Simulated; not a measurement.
# LiAlSe2, HSE06 with spin-orbit coupling: a self-consistent calculation at fixed positions

Program: an electronic-structure code (development build), plane waves with its own PAW datasets. The cell is a known structure type with other elements put in, at an estimated volume. It was generated, and needn't be a real material.

## Input

Lengths are in Å, energies in eV and positions fractional. Keys for the starting density, mixing and convergence are left out.

```yaml
crystal:
  lattice:
    - [1.800182, 3.118, 0.0]
    - [-1.800182, 3.118, 0.0]
    - [0.0, -2.078667, 6.507211]
  atoms:
    - { symbol: Li, position: [0.5, 0.5, 0.5] }
    - { symbol: Al, position: [0.0, 0.0, 0.0] }
    - { symbol: Se, position: [0.2655, 0.2655, 0.7965] }
    - { symbol: Se, position: [0.7345, 0.7345, 0.2035] }
kpoints:
  mp_grid: { grid: [4, 4, 2], shift: [0, 0, 0] }
magnetization:
  noncollinear: true
  spin_orbit: true
scf:
  occupations: { method: fermi_dirac }
hamiltonian:
  pseudopotentials: { kind: paw_fr }
  xc: hse06
basis:
  ecutwfc: 420
```

## Result

The hybrid ran on the mesh above. Its free energy and density were then corrected to a 6×6×3 mesh, by adding the change that a PBE run showed between the two meshes.

- Free energy: -11686.2974 eV per cell, -2921.5743 eV per atom (its zero depends on the PAW datasets)
- Valence electrons: 38
- k-points at the start of the run: 14
- Spin: spinor wavefunctions, with every site's spin moment under 0.01 μB

Electrons near each atom are the smooth valence density's integral over a sphere (radii in Å: Li 1.40, Al 1.40, Se 1.40). The spheres may overlap, only waves up to 11 Å⁻¹ are summed, and the values aren't ionic charges.

| Atom | Electrons |
|---|---|
| Li 1 | 2.46 |
| Al 2 | 2.42 |
| Se 3 | 15.30 |
| Se 4 | 15.30 |

Long-wave Fourier components of the smooth valence density, as the integral over the cell of the density times exp(-iG·r), in electrons:

| h k l | d, Å | Re | Im |
|---|---|---|---|
| 0 0 1 | 6.507 | 7.96 | 0.00 |
| 0 0 2 | 3.254 | -16.7 | 0.00 |
| 0 1 0 | 3.079 | -3.45 | 0.00 |
| 1 0 0 | 3.079 | -3.45 | 0.00 |
| 1 1 -1 | 3.079 | -3.45 | 0.00 |
| 0 1 -1 | 2.970 | -19.1 | 0.00 |
| 1 0 -1 | 2.970 | -19.1 | 0.00 |
| 1 1 0 | 2.970 | -19.1 | 0.00 |
| 0 1 1 | 2.627 | 20.3 | 0.00 |
| 1 0 1 | 2.627 | 20.3 | 0.00 |
| 1 1 -2 | 2.627 | 20.3 | 0.00 |
| 0 1 -2 | 2.436 | -10.3 | 0.00 |
| 1 0 -2 | 2.436 | -10.3 | 0.00 |
| 1 1 1 | 2.436 | -10.3 | 0.00 |

This state isn't known to be the ground state.
